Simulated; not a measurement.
# BiAuCs2Br6, PBE: a self-consistent calculation at fixed positions

Program: an electronic-structure code (development build), plane waves with its own PAW datasets. The cell is a known structure type with other elements put in, at an estimated volume. It was generated, and needn't be a real material.

## Input

Lengths are in Å, energies in eV and positions fractional. Keys for the starting density, mixing and convergence are left out.

```yaml
crystal:
  lattice:
    - [0.0, 5.579963, 5.579963]
    - [5.579963, 0.0, 5.579963]
    - [5.579963, 5.579963, 0.0]
  atoms:
    - { symbol: Bi, position: [0.0, 0.0, 0.0] }
    - { symbol: Au, position: [0.5, 0.5, 0.5] }
    - { symbol: Cs, position: [0.25, 0.25, 0.25] }
    - { symbol: Cs, position: [0.75, 0.75, 0.75] }
    - { symbol: Br, position: [0.25055, 0.74945, 0.25055] }
    - { symbol: Br, position: [0.25055, 0.74945, 0.74945] }
    - { symbol: Br, position: [0.74945, 0.25055, 0.74945] }
    - { symbol: Br, position: [0.74945, 0.25055, 0.25055] }
    - { symbol: Br, position: [0.25055, 0.25055, 0.74945] }
    - { symbol: Br, position: [0.74945, 0.74945, 0.25055] }
kpoints:
  mp_grid: { grid: [3, 3, 3], shift: [0.0, 0.0, 0.0] }
magnetization:
  spin_polarized: false
scf:
  occupations: { method: fermi_dirac, width: 0.0194 }
  lower_state_search: "off"
hamiltonian:
  pseudopotentials: { kind: paw }
  xc: pbe
basis:
  ecutwfc: 420
```

## Result

- Free energy: -53596.7180 eV per cell, -5359.6718 eV per atom (its zero depends on the PAW datasets)
- Energy extrapolated to zero smearing: -53596.7180 eV per cell
- Valence electrons: 94
- k-points at the start of the run: 4
- Spin: not polarised

Electrons near each atom are the smooth valence density's integral over a sphere (radii in Å: Bi 1.40, Au 1.40, Cs 1.40, Br 1.40). The spheres may overlap, only waves up to 11 Å⁻¹ are summed, and the values aren't ionic charges.

| Atom | Electrons |
|---|---|
| Bi 1 | 12.68 |
| Au 2 | 17.68 |
| Cs 3 | 6.67 |
| Cs 4 | 6.67 |
| Br 5 | 6.09 |
| Br 6 | 6.09 |
| Br 7 | 6.09 |
| Br 8 | 6.09 |
| Br 9 | 6.09 |
| Br 10 | 6.09 |

Long-wave Fourier components of the smooth valence density, as its integral over the cell times exp(-iG·r), in electrons:

| h k l | d, Å | Re | Im |
|---|---|---|---|
| 1 1 1 | 6.443 | -4.46 | 0.00 |
| 0 0 1 | 6.443 | -4.46 | 0.00 |
| 0 1 0 | 6.443 | -4.46 | 0.00 |
| 1 0 0 | 6.443 | -4.46 | 0.00 |
| 0 1 1 | 5.580 | 26.7 | 0.00 |
| 1 0 1 | 5.580 | 26.7 | 0.00 |
| 1 1 0 | 5.580 | 26.7 | 0.00 |
| 1 1 2 | 3.946 | 24.6 | 0.00 |
| 1 -1 0 | 3.946 | 24.6 | 0.00 |
| 1 2 1 | 3.946 | 24.6 | 0.00 |
| 2 1 1 | 3.946 | 24.6 | 0.00 |
| 0 1 -1 | 3.946 | 24.6 | 0.00 |
| 1 0 -1 | 3.946 | 24.6 | 0.00 |
| 0 2 1 | 3.365 | -4.10 | 0.00 |

This state isn't known to be the ground state.
